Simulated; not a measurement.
# Zn2Al4O8, r2SCAN: a self-consistent calculation at fixed positions

Program: an electronic-structure code (development build), plane waves with its own PAW datasets. The cell is a known structure type with other elements put in, at an estimated volume, with no exact symmetry. It was generated, and needn't be a real material.

## Input

Lengths are in Å, energies in eV and positions fractional. Keys for the starting density, mixing and convergence are left out.

```yaml
crystal:
  lattice:
    - [0.00925823, 4.00431859, 3.98330081]
    - [3.97065058, 0.00169801, 3.99086203]
    - [3.97067367, 4.0119029, 0.00167391]
  atoms:
    - { symbol: Zn, position: [0.13217, 0.134636, 0.109946] }
    - { symbol: Zn, position: [0.887818, 0.879652, 0.875449] }
    - { symbol: Al, position: [0.500514, 0.512938, 0.471884] }
    - { symbol: Al, position: [0.994771, 0.508384, 0.501508] }
    - { symbol: Al, position: [0.509668, 0.483275, 0.988946] }
    - { symbol: Al, position: [0.508125, 0.022705, 0.465036] }
    - { symbol: O, position: [0.279237, 0.264767, 0.235871] }
    - { symbol: O, position: [0.290277, 0.698649, 0.756979] }
    - { symbol: O, position: [0.266705, 0.27672, 0.686378] }
    - { symbol: O, position: [0.737636, 0.291234, 0.722657] }
    - { symbol: O, position: [0.698624, 0.271914, 0.264007] }
    - { symbol: O, position: [0.745867, 0.706787, 0.747597] }
    - { symbol: O, position: [0.268599, 0.729197, 0.239035] }
    - { symbol: O, position: [0.74143, 0.726385, 0.293076] }
kpoints:
  mp_grid: { grid: [4, 4, 4], shift: [0.5, 0.0, 0.5] }
magnetization:
  spin_polarized: false
scf:
  occupations: { method: fermi_dirac }
  lower_state_search: "off"
hamiltonian:
  pseudopotentials: { kind: paw }
  xc: r2scan
basis:
  ecutwfc: 500
```

## Result

- Free energy: -13379.9780 eV per cell, -955.7127 eV per atom (its zero depends on the PAW datasets)
- Energy extrapolated to zero smearing: -13379.9780 eV per cell
- Valence electrons: 84
- k-points at the start of the run: 32
- Spin: not polarised

Electrons near each atom are the smooth valence density's integral over a sphere (radii in Å: Zn 1.40, Al 1.40, O 0.95). The spheres may overlap, only waves up to 11 Å⁻¹ are summed, and the values aren't ionic charges.

| Atom | Electrons |
|---|---|
| Zn 1 | 12.14 |
| Zn 2 | 12.07 |
| Al 3 | 4.43 |
| Al 4 | 4.22 |
| Al 5 | 4.70 |
| Al 6 | 3.95 |
| O 7 | 5.97 |
| O 8 | 5.92 |
| O 9 | 5.96 |
| O 10 | 5.95 |
| O 11 | 6.01 |
| O 12 | 5.93 |
| O 13 | 5.92 |
| O 14 | 5.97 |

Long-wave Fourier components of the smooth valence density, as the integral over the cell of the density times exp(-iG·r), in electrons:

| h k l | d, Å | Re | Im |
|---|---|---|---|
| 1 1 1 | 4.608 | -6.02 | 1.07 |
| 0 1 0 | 4.605 | 2.87 | -0.99 |
| 0 0 1 | 4.605 | 8.18 | 0.10 |
| 1 0 0 | 4.594 | 5.48 | -0.70 |
| 1 0 1 | 4.007 | 0.65 | -0.36 |
| 1 1 0 | 3.986 | 0.64 | 0.90 |
| 0 1 1 | 3.966 | 0.87 | -0.81 |
| 0 1 -1 | 2.828 | 17.3 | 2.43 |
| 2 1 1 | 2.824 | -17.2 | 2.54 |
| 1 1 2 | 2.822 | -17.2 | 0.79 |
| 1 -1 0 | 2.816 | 17.7 | -1.97 |
| 1 2 1 | 2.815 | -17.1 | 1.12 |
| 1 0 -1 | 2.808 | 17.1 | -4.42 |
| 1 0 2 | 2.415 | -10.1 | -0.74 |

This state isn't known to be the ground state.
